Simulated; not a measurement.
# Zn, LDA: a self-consistent calculation at fixed positions

Program: an electronic-structure code (development build), plane waves with its own PAW datasets. The cell is a known structure type with other elements put in, then strained and with its atoms displaced. It was generated, and needn't be a real material.

## Input

Lengths are in Å, energies in eV and positions fractional. Keys for the starting density, mixing and convergence are left out.

```yaml
crystal:
  lattice:
    - [-1.616686, 1.605948, 1.573222]
    - [1.63809, -1.622998, 1.611676]
    - [1.61563, 1.621942, -1.590273]
  atoms:
    - { symbol: Zn, position: [0.902247, 0.929095, 0.949113] }
kpoints:
  mp_grid: { grid: [8, 8, 8], shift: [0.0, 0.0, 0.0] }
magnetization:
  spin_polarized: false
scf:
  occupations: { method: cold, width: 0.2277 }
  lower_state_search: "off"
hamiltonian:
  pseudopotentials: { kind: paw }
  xc: lda
basis:
  ecutwfc: 420
```

## Result

- Free energy: -3246.0045 eV per cell, -3246.0045 eV per atom (its zero depends on the PAW datasets)
- Energy extrapolated to zero smearing: -3246.0046 eV per cell
- Valence electrons: 12
- k-points at the start of the run: 260
- Spin: not polarised

Electrons near each atom are the smooth valence density's integral over a sphere (radii in Å: Zn 1.40). The spheres may overlap, only waves up to 11 Å⁻¹ are summed, and the values aren't ionic charges.

| Atom | Electrons |
|---|---|
| Zn 1 | 11.14 |

Long-wave Fourier components of the smooth valence density, as its integral over the cell times exp(-iG·r), in electrons:

| h k l | d, Å | Re | Im |
|---|---|---|---|
| 1 -1 0 | 2.292 | 6.97 | 1.19 |
| 0 1 0 | 2.291 | 6.38 | 3.04 |
| 0 0 1 | 2.291 | 6.71 | 2.22 |
| 0 1 -1 | 2.279 | 6.98 | 0.88 |
| 1 0 -1 | 2.261 | 6.69 | 2.03 |
| 1 0 0 | 2.255 | 5.70 | 4.02 |
| 1 -1 -1 | 1.627 | 5.23 | -0.80 |
| 1 -1 1 | 1.614 | 4.63 | 2.46 |
| 1 1 -1 | 1.592 | 3.82 | 3.49 |
| 1 -2 0 | 1.330 | 4.04 | -1.15 |
| 0 1 1 | 1.325 | 3.01 | 2.90 |
| 1 -2 1 | 1.324 | 4.17 | 0.18 |
| 0 2 -1 | 1.318 | 3.49 | 2.24 |
| 0 1 -2 | 1.318 | 4.07 | -0.80 |

This state isn't known to be the ground state.
